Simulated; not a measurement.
# La2Ca2Si2, PBE: a self-consistent calculation at fixed positions

Program: an electronic-structure code (development build), plane waves with its own PAW datasets. The cell is a known structure type with other elements put in, at an estimated volume. It was generated, and needn't be a real material.

## Input

Lengths are in Å, energies in eV and positions fractional. Keys for the starting density, mixing and convergence are left out.

```yaml
crystal:
  lattice:
    - [4.630272, 0.0, 0.0]
    - [-2.315136, 4.009935, 0.0]
    - [0.0, 0.0, 8.852342]
  atoms:
    - { symbol: La, position: [0.0, 0.0, 0.0] }
    - { symbol: La, position: [0.0, 0.0, 0.5] }
    - { symbol: Ca, position: [0.3333, 0.6667, 0.25] }
    - { symbol: Ca, position: [0.6666, 0.3333, 0.75] }
    - { symbol: Si, position: [0.3333, 0.6667, 0.75] }
    - { symbol: Si, position: [0.6666, 0.3333, 0.25] }
kpoints:
  mp_grid: { grid: [5, 5, 2], shift: [0.0, 0.0, 0.5] }
magnetization:
  spin_polarized: false
scf:
  occupations: { method: fermi_dirac }
  lower_state_search: "off"
hamiltonian:
  pseudopotentials: { kind: paw }
  xc: pbe
basis:
  ecutwfc: 420
```

## Result

- Free energy: -17406.4564 eV per cell, -2901.0761 eV per atom (its zero depends on the PAW datasets)
- Energy extrapolated to zero smearing: -17406.3737 eV per cell
- Valence electrons: 50
- k-points at the start of the run: 9
- Spin: not polarised

Electrons near each atom are the smooth valence density's integral over a sphere (radii in Å: La 1.40, Ca 1.40, Si 1.40). The spheres may overlap, only waves up to 11 Å⁻¹ are summed, and the values aren't ionic charges.

| Atom | Electrons |
|---|---|
| La 1 | 8.18 |
| La 2 | 8.18 |
| Ca 3 | 8.72 |
| Ca 4 | 8.72 |
| Si 5 | 3.29 |
| Si 6 | 3.29 |

Long-wave Fourier components of the smooth valence density, as its integral over the cell times exp(-iG·r), in electrons:

| h k l | d, Å | Re | Im |
|---|---|---|---|
| 0 0 2 | 4.426 | -6.48 | 0.00 |
| 0 1 0 | 4.010 | 2.94 | 0.00 |
| 1 0 0 | 4.010 | 2.93 | 0.00 |
| 1 -1 0 | 4.010 | 2.93 | 0.00 |
| 0 1 1 | 3.653 | 8.10 | 0.00 |
| 0 1 -1 | 3.653 | -8.10 | 0.00 |
| 1 0 1 | 3.653 | -8.10 | 0.00 |
| 1 0 -1 | 3.653 | 8.10 | 0.00 |
| 1 -1 1 | 3.653 | 8.10 | 0.00 |
| 1 -1 -1 | 3.653 | -8.10 | 0.00 |
| 0 1 2 | 2.972 | 14.3 | 0.00 |
| 0 1 -2 | 2.972 | 14.3 | 0.00 |
| 1 0 2 | 2.972 | 14.3 | 0.00 |
| 1 0 -2 | 2.972 | 14.3 | 0.00 |

This state isn't known to be the ground state.
